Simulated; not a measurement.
# TbSb, PBE0: a self-consistent calculation at fixed positions

Program: an electronic-structure code (development build), plane waves with its own PAW datasets. The cell is a known structure type with other elements put in, at an estimated volume. It was generated, and needn't be a real material.

## Input

Lengths are in Å, energies in eV and positions fractional. Keys for the starting density, mixing and convergence are left out.

```yaml
crystal:
  lattice:
    - [0.0, 3.150716, 3.150716]
    - [3.150716, 0.0, 3.150716]
    - [3.150716, 3.150716, 0.0]
  atoms:
    - { symbol: Tb, position: [0.0, 0.0, 0.0] }
    - { symbol: Sb, position: [0.5, 0.5, 0.5] }
kpoints:
  mp_grid: { grid: [3, 3, 3], shift: [0, 0, 0] }
magnetization:
  spin_polarized: false
scf:
  occupations: { method: cold, width: 0.0125 }
hamiltonian:
  pseudopotentials: { kind: paw }
  xc: pbe0
basis:
  ecutwfc: 420
```

## Result

The hybrid ran on the mesh above. Its free energy and density were then corrected to a 5×5×5 mesh, by adding the change that a PBE run showed between the two meshes.

- Free energy: -16427.1254 eV per cell, -8213.5627 eV per atom (its zero depends on the PAW datasets)
- Valence electrons: 34
- Spin: not polarised

Electrons near each atom are the smooth valence density's integral over a sphere (radii in Å: Tb 1.40, Sb 1.40). The spheres may overlap, only waves up to 11 Å⁻¹ are summed, and the values aren't ionic charges.

| Atom | Electrons |
|---|---|
| Tb 1 | 16.59 |
| Sb 2 | 13.33 |

Long-wave Fourier components of the smooth valence density, as its integral over the cell times exp(-iG·r), in electrons:

| h k l | d, Å | Re | Im |
|---|---|---|---|
| 0 0 1 | 3.638 | 2.67 | 0.00 |
| 0 1 0 | 3.638 | 2.68 | 0.00 |
| 1 0 0 | 3.638 | 2.68 | 0.00 |
| 1 1 1 | 3.638 | 2.68 | 0.00 |
| 0 1 1 | 3.151 | 21.2 | 0.00 |
| 1 0 1 | 3.151 | 21.2 | 0.00 |
| 1 1 0 | 3.151 | 21.2 | 0.00 |
| 0 1 -1 | 2.228 | 15.3 | 0.00 |
| 1 0 -1 | 2.228 | 15.3 | 0.00 |
| 1 1 2 | 2.228 | 15.3 | 0.00 |
| 1 2 1 | 2.228 | 15.3 | 0.00 |
| 1 -1 0 | 2.228 | 15.3 | 0.00 |
| 2 1 1 | 2.228 | 15.3 | 0.00 |
| 0 1 2 | 1.900 | 1.75 | 0.00 |

A later search on this cell and these settings reached a lower state, so the state above isn't the ground state.
